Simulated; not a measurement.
# CuF4, a composed functional: a self-consistent calculation at fixed positions

Program: an electronic-structure code (development build), plane waves with its own PAW datasets. The cell is a known structure type with other elements put in, at an estimated volume. It was generated, and needn't be a real material.

## Input

Lengths are in Å, energies in eV and positions fractional. Keys for the starting density, mixing and convergence are left out.

```yaml
crystal:
  lattice:
    - [0.0, 3.81501617, 0.0]
    - [3.81501617, 0.0, 0.0]
    - [1.90750859, 1.90750859, -3.73494848]
  atoms:
    - { symbol: Cu, position: [0.0, 0.0, 0.0], spin: 1.0 }
    - { symbol: F, position: [0.237, 0.237, 0.526] }
    - { symbol: F, position: [0.763, 0.763, 0.474] }
    - { symbol: F, position: [0.5, 0.0, 0.0] }
    - { symbol: F, position: [0.0, 0.5, 0.0] }
kpoints:
  mp_grid: { grid: [3, 3, 3], shift: [0, 0, 0] }
magnetization:
  spin_polarized: true
scf:
  occupations: { method: fermi_dirac, width: 0.0634 }
hamiltonian:
  pseudopotentials: { kind: paw }
  xc: { exchange: pbesol, correlation: pbesol, exx: { coeff: 0.099 } }
basis:
  ecutwfc: 420
```

## Result

The hybrid ran on the mesh above. Its free energy and density were then corrected to a 5×5×5 mesh, by adding the change that a PBEsol run showed between the two meshes.

- Free energy: -9790.6191 eV per cell, -1958.1238 eV per atom (its zero depends on the PAW datasets)
- Valence electrons: 47
- Spin: collinear
- Total spin moment of the cell: about -0.7 μB

Electrons near each atom are the smooth valence density's integral over a sphere (radii in Å: Cu 1.40, F 0.96). The spheres may overlap, only waves up to 11 Å⁻¹ are summed, and the values aren't ionic charges. The spin moments are the program's own, from other spheres that don't overlap.

| Atom | Electrons | Spin moment, μB |
|---|---|---|
| Cu 1 | 19.93 | -0.04 |
| F 2 | 6.56 | -0.14 |
| F 3 | 6.56 | -0.14 |
| F 4 | 6.63 | 0.01 |
| F 5 | 6.63 | 0.01 |

Long-wave Fourier components of the smooth valence density, as its integral over the cell times exp(-iG·r), in electrons:

| h k l | d, Å | Re | Im |
|---|---|---|---|
| 0 0 1 | 3.735 | 15.5 | 0.00 |
| 0 1 1 | 3.398 | 15.8 | 0.00 |
| 1 0 1 | 3.398 | 15.8 | 0.00 |
| 0 1 0 | 3.398 | 15.8 | 0.00 |
| 1 0 0 | 3.398 | 15.8 | 0.00 |
| 1 -1 0 | 2.698 | 13.4 | 0.00 |
| 1 1 1 | 2.698 | 13.4 | 0.00 |
| 1 1 2 | 2.187 | -5.03 | 0.00 |
| 1 -1 1 | 2.187 | -5.08 | 0.00 |
| 1 1 0 | 2.187 | -5.03 | 0.00 |
| 1 -1 -1 | 2.187 | -5.08 | 0.00 |
| 0 1 2 | 2.085 | 9.53 | 0.00 |
| 0 1 -1 | 2.085 | 9.53 | 0.00 |
| 1 0 2 | 2.085 | 9.53 | 0.00 |

This state isn't known to be the ground state.
